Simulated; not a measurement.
# K4Zn4As4, r2SCAN: a self-consistent calculation at fixed positions

Program: an electronic-structure code (development build), plane waves with its own PAW datasets. The cell is a slab in vacuum. It was generated, and needn't be a real material.

## Input

Lengths are in Å, energies in eV and positions fractional. Keys for the starting density, mixing and convergence are left out.

```yaml
crystal:
  lattice:
    - [10.147738, 0.0, 0.0]
    - [0.153231, 4.545253, 0.0]
    - [0.0, 0.0, 23.14011916]
  atoms:
    - { symbol: K, position: [0.994335, 0.5446, 0.46479277] }
    - { symbol: K, position: [0.011194, 0.038528, 0.63267259] }
    - { symbol: K, position: [0.511123, 0.520201, 0.46879896] }
    - { symbol: K, position: [0.478908, 0.018834, 0.62277106] }
    - { symbol: Zn, position: [0.730279, 0.051942, 0.41324723] }
    - { symbol: Zn, position: [0.744347, 0.461752, 0.57725133] }
    - { symbol: Zn, position: [0.253378, 0.615634, 0.36838419] }
    - { symbol: Zn, position: [0.260675, 0.902904, 0.51818745] }
    - { symbol: As, position: [0.225902, 0.029945, 0.405274] }
    - { symbol: As, position: [0.274501, 0.526619, 0.56697841] }
    - { symbol: As, position: [0.762847, 0.547808, 0.36732741] }
    - { symbol: As, position: [0.766174, 0.977186, 0.52323911] }
kpoints:
  mp_grid: { grid: [2, 4, 1], shift: [0.0, 0.0, 0.0] }
magnetization:
  spin_polarized: false
scf:
  occupations: { method: fermi_dirac, width: 0.0696 }
  lower_state_search: "off"
hamiltonian:
  pseudopotentials: { kind: paw }
  xc: r2scan
efield:
  axis: 3
  dipole_correction: true
  amplitude: 0.16
basis:
  ecutwfc: 500
```

## Result

- Free energy: -38930.9093 eV per cell, -3244.2424 eV per atom (its zero depends on the PAW datasets)
- Energy extrapolated to zero smearing: -38930.8750 eV per cell
- Valence electrons: 144
- k-points at the start of the run: 6
- Spin: not polarised

Electrons near each atom are the smooth valence density's integral over a sphere (radii in Å: K 1.40, Zn 1.40, As 1.40). The spheres may overlap, only waves up to 11 Å⁻¹ are summed, and the values aren't ionic charges.

| Atom | Electrons |
|---|---|
| K 1 | 7.84 |
| K 2 | 7.79 |
| K 3 | 7.84 |
| K 4 | 7.82 |
| Zn 5 | 11.13 |
| Zn 6 | 11.03 |
| Zn 7 | 11.26 |
| Zn 8 | 11.45 |
| As 9 | 14.19 |
| As 10 | 14.26 |
| As 11 | 13.86 |
| As 12 | 13.97 |

Long-wave Fourier components of the smooth valence density, as its integral over the cell times exp(-iG·r), in electrons:

| h k l | d, Å | Re | Im |
|---|---|---|---|
| 0 0 1 | 23.140 | -121 | -10.3 |
| 0 0 2 | 11.570 | 65.2 | 12.5 |
| 1 0 0 | 10.142 | -0.23 | -0.57 |
| 1 0 1 | 9.289 | 2.14 | -1.46 |
| 1 0 -1 | 9.289 | -0.41 | 2.55 |
| 0 0 3 | 7.713 | -6.19 | -4.26 |
| 1 0 2 | 7.627 | -3.50 | 3.52 |
| 1 0 -2 | 7.627 | -0.66 | -3.97 |
| 1 0 3 | 6.139 | 2.94 | -5.39 |
| 1 0 -3 | 6.139 | 1.87 | 3.96 |
| 0 0 4 | 5.785 | -29.1 | -10.1 |
| 2 0 0 | 5.071 | -63.7 | 3.69 |
| 1 0 4 | 5.025 | -0.95 | 6.23 |
| 1 0 -4 | 5.025 | -1.18 | -2.19 |

This state isn't known to be the ground state.
